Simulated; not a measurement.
# SrMn2P2, a composed functional: a self-consistent calculation at fixed positions

Program: an electronic-structure code (development build), plane waves with its own PAW datasets. The cell is a known structure type with other elements put in, at an estimated volume. It was generated, and needn't be a real material.

## Input

Lengths are in Å, energies in eV and positions fractional. Keys for the starting density, mixing and convergence are left out.

```yaml
crystal:
  lattice:
    - [0.0, 3.82483362, 0.0]
    - [3.82483362, 0.0, 0.0]
    - [1.91241632, 1.91241632, -6.02550403]
  atoms:
    - { symbol: Sr, position: [0.0, 0.0, 0.0], spin: 0.0 }
    - { symbol: Mn, position: [0.25, 0.75, 0.5], spin: 4.5 }
    - { symbol: Mn, position: [0.75, 0.25, 0.5], spin: -4.5 }
    - { symbol: P, position: [0.36, 0.36, 0.28], spin: 0.0 }
    - { symbol: P, position: [0.64, 0.64, 0.72], spin: 0.0 }
kpoints:
  mp_grid: { grid: [5, 5, 3], shift: [0, 0, 0] }
magnetization:
  spin_polarized: true
scf:
  occupations: { method: fermi_dirac, width: 0.0209 }
hamiltonian:
  pseudopotentials: { kind: paw }
  xc:
    exchange: pbe
    correlation: pbe
    exx: { coeff: 0.269, omega: 0.169 }
basis:
  ecutwfc: 420
```

## Result

- Free energy: -12859.4682 eV per cell, -2571.8936 eV per atom (its zero depends on the PAW datasets)
- Energy extrapolated to zero smearing: -12859.4682 eV per cell
- Valence electrons: 50
- k-points at the start of the run: 24
- Spin: collinear
- Total spin moment of the cell: about 0.0 μB

Electrons near each atom are the smooth valence density's integral over a sphere (radii in Å: Sr 1.40, Mn 1.40, P 1.39). The spheres may overlap, only waves up to 11 Å⁻¹ are summed, and the values aren't ionic charges. The spin moments are the program's own, from other spheres that don't overlap.

| Atom | Electrons | Spin moment, μB |
|---|---|---|
| Sr 1 | 8.04 | 0.00 |
| Mn 2 | 14.79 | 3.70 |
| Mn 3 | 14.79 | -3.70 |
| P 4 | 5.00 | 0.00 |
| P 5 | 5.00 | 0.00 |

Long-wave Fourier components of the smooth valence density, as the integral over the cell of the density times exp(-iG·r), in electrons:

| h k l | d, Å | Re | Im |
|---|---|---|---|
| 0 0 1 | 6.026 | -20.6 | 0.00 |
| 0 1 0 | 3.646 | 2.29 | 0.00 |
| 0 1 1 | 3.646 | 2.29 | 0.00 |
| 1 0 0 | 3.646 | 2.29 | 0.00 |
| 1 0 1 | 3.646 | 2.29 | 0.00 |
| 0 0 2 | 3.013 | 21.9 | 0.00 |
| 0 1 -1 | 2.770 | 6.85 | 0.00 |
| 1 0 -1 | 2.770 | 6.85 | 0.00 |
| 0 1 2 | 2.770 | 6.85 | 0.00 |
| 1 0 2 | 2.770 | 6.85 | 0.00 |
| 1 1 1 | 2.705 | -12.4 | 0.00 |
| 1 -1 0 | 2.705 | -12.4 | 0.00 |
| 1 1 0 | 2.467 | 21.2 | 0.00 |
| 1 1 2 | 2.467 | 21.2 | 0.00 |

This state isn't known to be the ground state.
